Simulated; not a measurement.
# AgZnS2Co2Cl4, r2SCAN: a self-consistent calculation at fixed positions

Program: an electronic-structure code (development build), plane waves with its own PAW datasets. The cell is a stack of two films. It was generated, and needn't be a real material.

## Input

Lengths are in Å, energies in eV and positions fractional. Keys for the starting density, mixing and convergence are left out.

```yaml
crystal:
  lattice:
    - [3.5023, -0.018698, 0.066802]
    - [-1.734952, -3.015323, 0.005123]
    - [0.361747, -0.240889, 18.396917]
  atoms:
    - { symbol: Ag, position: [0.445897, 0.929562, 0.306176] }
    - { symbol: Zn, position: [0.863944, 0.646117, 0.106656] }
    - { symbol: S, position: [0.572005, 0.026066, 0.178309] }
    - { symbol: S, position: [0.194912, 0.315027, 0.050103] }
    - { symbol: Co, position: [0.990483, 0.199487, 0.526085], spin: -3.0 }
    - { symbol: Co, position: [0.353291, 0.825799, 0.825783], spin: 3.0 }
    - { symbol: Cl, position: [0.715953, 0.476265, 0.4482] }
    - { symbol: Cl, position: [0.053462, 0.132306, 0.755095] }
    - { symbol: Cl, position: [0.365875, 0.812681, 0.604785] }
    - { symbol: Cl, position: [0.692947, 0.468467, 0.913055] }
kpoints:
  mp_grid: { grid: [6, 6, 1], shift: [0.0, 0.0, 0.0] }
magnetization:
  spin_polarized: true
scf:
  occupations: { method: gaussian, width: 0.0426 }
  lower_state_search: "off"
hamiltonian:
  pseudopotentials: { kind: paw }
  xc: r2scan
basis:
  ecutwfc: 500
```

## Result

- Free energy: -27342.8903 eV per cell, -2734.2890 eV per atom (its zero depends on the PAW datasets)
- Valence electrons: 105
- Spin: collinear
- Total spin moment of the cell: about -0.8 μB

Electrons near each atom are the smooth valence density's integral over a sphere (radii in Å: Ag 1.40, Zn 1.40, S 1.32, Co 1.39, Cl 1.28). The spheres may overlap, only waves up to 11 Å⁻¹ are summed, and the values aren't ionic charges. The spin moments are the program's own, from other spheres that don't overlap.

| Atom | Electrons | Spin moment, μB |
|---|---|---|
| Ag 1 | 17.90 | -0.02 |
| Zn 2 | 11.86 | -0.05 |
| S 3 | 5.38 | -0.28 |
| S 4 | 5.38 | -0.34 |
| Co 5 | 16.22 | -2.37 |
| Co 6 | 16.06 | 2.54 |
| Cl 7 | 6.30 | -0.08 |
| Cl 8 | 6.31 | 0.12 |
| Cl 9 | 6.27 | -0.12 |
| Cl 10 | 6.21 | 0.10 |

Long-wave Fourier components of the smooth valence density, as its integral over the cell times exp(-iG·r), in electrons:

| h k l | d, Å | Re | Im |
|---|---|---|---|
| 0 0 1 | 18.382 | -3.77 | -1.92 |
| 0 0 2 | 9.191 | -0.80 | 4.83 |
| 0 0 3 | 6.127 | -22.6 | 1.45 |
| 0 0 4 | 4.596 | -0.35 | -36.4 |
| 0 0 5 | 3.676 | -19.1 | 4.42 |
| 0 0 6 | 3.064 | 10.9 | 13.0 |
| 1 0 0 | 3.042 | -3.94 | -5.36 |
| 1 0 1 | 3.024 | 5.31 | 7.38 |
| 0 1 0 | 3.024 | 14.3 | 7.89 |
| 1 -1 0 | 3.016 | -20.0 | 5.68 |
| 0 1 1 | 2.996 | -8.63 | 13.6 |
| 1 -1 1 | 2.986 | -7.57 | -13.0 |
| 1 0 -1 | 2.979 | -16.8 | -5.47 |
| 0 1 -1 | 2.972 | -10.6 | 16.2 |

This state isn't known to be the ground state.
